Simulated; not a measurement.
# Ca2Cr4O6, LDA: a self-consistent calculation at fixed positions

Program: an electronic-structure code (development build), plane waves with its own PAW datasets. The cell is a known structure type with other elements put in, at an estimated volume. It was generated, and needn't be a real material.

## Input

Lengths are in Å, energies in eV and positions fractional. Keys for the starting density, mixing and convergence are left out.

```yaml
crystal:
  lattice:
    - [9.88851156, 0.0, 0.0]
    - [0.0, 4.12606939, 0.0]
    - [0.0, 0.0, 3.48356714]
  atoms:
    - { symbol: Ca, position: [0.25, 0.25, 0.3433] }
    - { symbol: Ca, position: [0.75, 0.75, 0.6567] }
    - { symbol: Cr, position: [0.084, 0.75, 0.8466] }
    - { symbol: Cr, position: [0.416, 0.75, 0.8466] }
    - { symbol: Cr, position: [0.584, 0.25, 0.1534] }
    - { symbol: Cr, position: [0.916, 0.25, 0.1534] }
    - { symbol: O, position: [0.079, 0.25, 0.871] }
    - { symbol: O, position: [0.421, 0.25, 0.871] }
    - { symbol: O, position: [0.579, 0.75, 0.129] }
    - { symbol: O, position: [0.921, 0.75, 0.129] }
    - { symbol: O, position: [0.25, 0.75, 0.585] }
    - { symbol: O, position: [0.75, 0.25, 0.415] }
kpoints:
  mp_grid: { grid: [2, 4, 5], shift: [0.5, 0.5, 0.5] }
magnetization:
  spin_polarized: false
scf:
  occupations: { method: fermi_dirac }
  lower_state_search: "off"
hamiltonian:
  pseudopotentials: { kind: paw }
  xc: lda
basis:
  ecutwfc: 420
```

## Result

- Free energy: -20171.3076 eV per cell, -1680.9423 eV per atom (its zero depends on the PAW datasets)
- Energy extrapolated to zero smearing: -20170.9804 eV per cell
- Valence electrons: 112
- k-points at the start of the run: 6
- Spin: not polarised

Electrons near each atom are the smooth valence density's integral over a sphere (radii in Å: Ca 1.40, Cr 1.40, O 0.95). The spheres may overlap, only waves up to 11 Å⁻¹ are summed, and the values aren't ionic charges.

| Atom | Electrons |
|---|---|
| Ca 1 | 8.80 |
| Ca 2 | 8.80 |
| Cr 3 | 13.95 |
| Cr 4 | 13.95 |
| Cr 5 | 13.95 |
| Cr 6 | 13.95 |
| O 7 | 5.68 |
| O 8 | 5.68 |
| O 9 | 5.68 |
| O 10 | 5.68 |
| O 11 | 5.75 |
| O 12 | 5.75 |

Long-wave Fourier components of the smooth valence density, as its integral over the cell times exp(-iG·r), in electrons:

| h k l | d, Å | Re | Im |
|---|---|---|---|
| 2 0 0 | 4.944 | 8.66 | 0.00 |
| 1 1 0 | 3.808 | 8.58 | 0.00 |
| 1 -1 0 | 3.808 | -8.58 | 0.00 |
| 0 0 1 | 3.484 | 21.1 | 0.00 |
| 1 0 1 | 3.286 | 17.3 | 0.00 |
| 1 0 -1 | 3.286 | -17.3 | 0.00 |
| 2 0 1 | 2.848 | 29.9 | 0.00 |
| 2 0 -1 | 2.848 | 29.9 | 0.00 |
| 0 1 1 | 2.662 | -29.0 | 0.00 |
| 0 1 -1 | 2.662 | 29.0 | 0.00 |
| 3 1 0 | 2.575 | 19.6 | 0.00 |
| 3 -1 0 | 2.575 | -19.6 | 0.00 |
| 1 1 1 | 2.570 | 3.06 | 0.00 |
| 1 1 -1 | 2.570 | 3.06 | 0.00 |

This state isn't known to be the ground state.
